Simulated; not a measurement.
# Mn2PtSb2, r2SCAN: a self-consistent calculation at fixed positions

Program: an electronic-structure code (development build), plane waves with its own PAW datasets. The cell is a crystal's, with a point defect. It was generated, and needn't be a real material.

## Input

Lengths are in Å, energies in eV and positions fractional. Keys for the starting density, mixing and convergence are left out.

```yaml
crystal:
  lattice:
    - [-3.037977, 0.035508, 3.108498]
    - [3.177946, -0.014962, 3.248468]
    - [-0.05047, 6.140876, 0.020546]
  atoms:
    - { symbol: Mn, position: [0.041503, 0.473608, 0.268396] }
    - { symbol: Mn, position: [0.449729, 0.026126, 0.711625] }
    - { symbol: Pt, position: [0.487635, 0.512061, 0.000395] }
    - { symbol: Sb, position: [0.016605, 0.03323, 0.007673] }
    - { symbol: Sb, position: [0.427581, 0.50243, 0.528614] }
kpoints:
  mp_grid: { grid: [4, 4, 3], shift: [0.0, 0.5, 0.0] }
magnetization:
  spin_polarized: false
scf:
  occupations: { method: gaussian, width: 0.0263 }
  lower_state_search: "off"
hamiltonian:
  pseudopotentials: { kind: paw }
  xc: r2scan
basis:
  ecutwfc: 500
```

## Result

- Free energy: -33337.6172 eV per cell, -6667.5234 eV per atom (its zero depends on the PAW datasets)
- Energy extrapolated to zero smearing: -33337.6169 eV per cell
- Valence electrons: 78
- k-points at the start of the run: 24
- Spin: not polarised

Electrons near each atom are the smooth valence density's integral over a sphere (radii in Å: Mn 1.40, Pt 1.40, Sb 1.40). The spheres may overlap, only waves up to 11 Å⁻¹ are summed, and the values aren't ionic charges.

| Atom | Electrons |
|---|---|
| Mn 1 | 14.47 |
| Mn 2 | 14.37 |
| Pt 3 | 16.83 |
| Sb 4 | 13.05 |
| Sb 5 | 13.32 |

Long-wave Fourier components of the smooth valence density, as its integral over the cell times exp(-iG·r), in electrons:

| h k l | d, Å | Re | Im |
|---|---|---|---|
| 0 0 1 | 6.140 | 11.2 | 1.34 |
| 0 1 0 | 4.543 | -14.5 | -5.30 |
| 1 0 0 | 4.345 | -12.7 | -14.4 |
| 0 1 -1 | 3.664 | 6.22 | -20.7 |
| 0 1 1 | 3.640 | 5.78 | 19.4 |
| 1 0 1 | 3.575 | 9.05 | -20.0 |
| 1 0 -1 | 3.520 | 6.49 | 26.9 |
| 1 1 0 | 3.176 | 7.29 | 0.57 |
| 1 -1 0 | 3.105 | 9.23 | 6.32 |
| 0 0 2 | 3.070 | 8.86 | -6.60 |
| 1 1 1 | 2.829 | 15.9 | -4.64 |
| 1 1 -1 | 2.813 | 12.4 | -7.11 |
| 1 -1 1 | 2.790 | 22.1 | 0.63 |
| 1 -1 -1 | 2.753 | 5.85 | -2.01 |

This state isn't known to be the ground state.
